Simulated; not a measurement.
# Si2Zr4, r2SCAN: a self-consistent calculation at fixed positions

Program: an electronic-structure code (development build), plane waves with its own PAW datasets. The cell matches entry 1540891 of the Crystallography Open Database, at 0.986 times its volume per atom.

## Input

Lengths are in Å, energies in eV and positions fractional. Keys for the starting density, mixing and convergence are left out.

```yaml
crystal:
  lattice:
    - [0.0, 0.0, 5.346913]
    - [3.275134, -3.275134, 2.673457]
    - [3.275134, 3.275134, -2.673457]
  atoms:
    - { symbol: Si, position: [0.25, 0.0, 0.0] }
    - { symbol: Si, position: [0.75, 0.0, 0.0] }
    - { symbol: Zr, position: [0.667, 0.5, 0.834] }
    - { symbol: Zr, position: [0.167, 0.166, 0.5] }
    - { symbol: Zr, position: [0.333, 0.5, 0.166] }
    - { symbol: Zr, position: [0.833, 0.834, 0.5] }
kpoints:
  mp_grid: { grid: [4, 4, 4], shift: [0.0, 0.0, 0.0] }
magnetization:
  spin_polarized: false
scf:
  occupations: { method: fermi_dirac, width: 0.011 }
  lower_state_search: "off"
hamiltonian:
  pseudopotentials: { kind: paw }
  xc: r2scan
basis:
  ecutwfc: 500
```

## Result

- Free energy: -18063.0594 eV per cell, -3010.5099 eV per atom (its zero depends on the PAW datasets)
- Energy extrapolated to zero smearing: -18063.0581 eV per cell
- Valence electrons: 56
- k-points at the start of the run: 13
- Spin: not polarised

Electrons near each atom are the smooth valence density's integral over a sphere (radii in Å: Si 1.40, Zr 1.40). The spheres may overlap, only waves up to 11 Å⁻¹ are summed, and the values aren't ionic charges.

| Atom | Electrons |
|---|---|
| Si 1 | 3.71 |
| Si 2 | 3.71 |
| Zr 3 | 10.07 |
| Zr 4 | 10.07 |
| Zr 5 | 10.07 |
| Zr 6 | 10.07 |

Long-wave Fourier components of the smooth valence density, as its integral over the cell times exp(-iG·r), in electrons:

| h k l | d, Å | Re | Im |
|---|---|---|---|
| 0 0 1 | 4.632 | -3.85 | 0.00 |
| 0 1 0 | 4.632 | -3.85 | 0.00 |
| 0 1 -1 | 3.275 | -10.4 | 0.00 |
| 0 1 1 | 3.275 | -10.4 | 0.00 |
| 2 1 -1 | 2.674 | 18.6 | 0.00 |
| 1 0 1 | 2.569 | -14.3 | 0.00 |
| 1 1 1 | 2.569 | 14.3 | 0.00 |
| 1 0 -2 | 2.569 | 14.3 | 0.00 |
| 1 1 -2 | 2.569 | -14.3 | 0.00 |
| 1 2 0 | 2.569 | -14.3 | 0.00 |
| 1 2 -1 | 2.569 | 14.3 | 0.00 |
| 1 -1 0 | 2.569 | 14.3 | 0.00 |
| 1 -1 -1 | 2.569 | -14.3 | 0.00 |
| 0 0 2 | 2.316 | 4.66 | 0.00 |

This state isn't known to be the ground state.
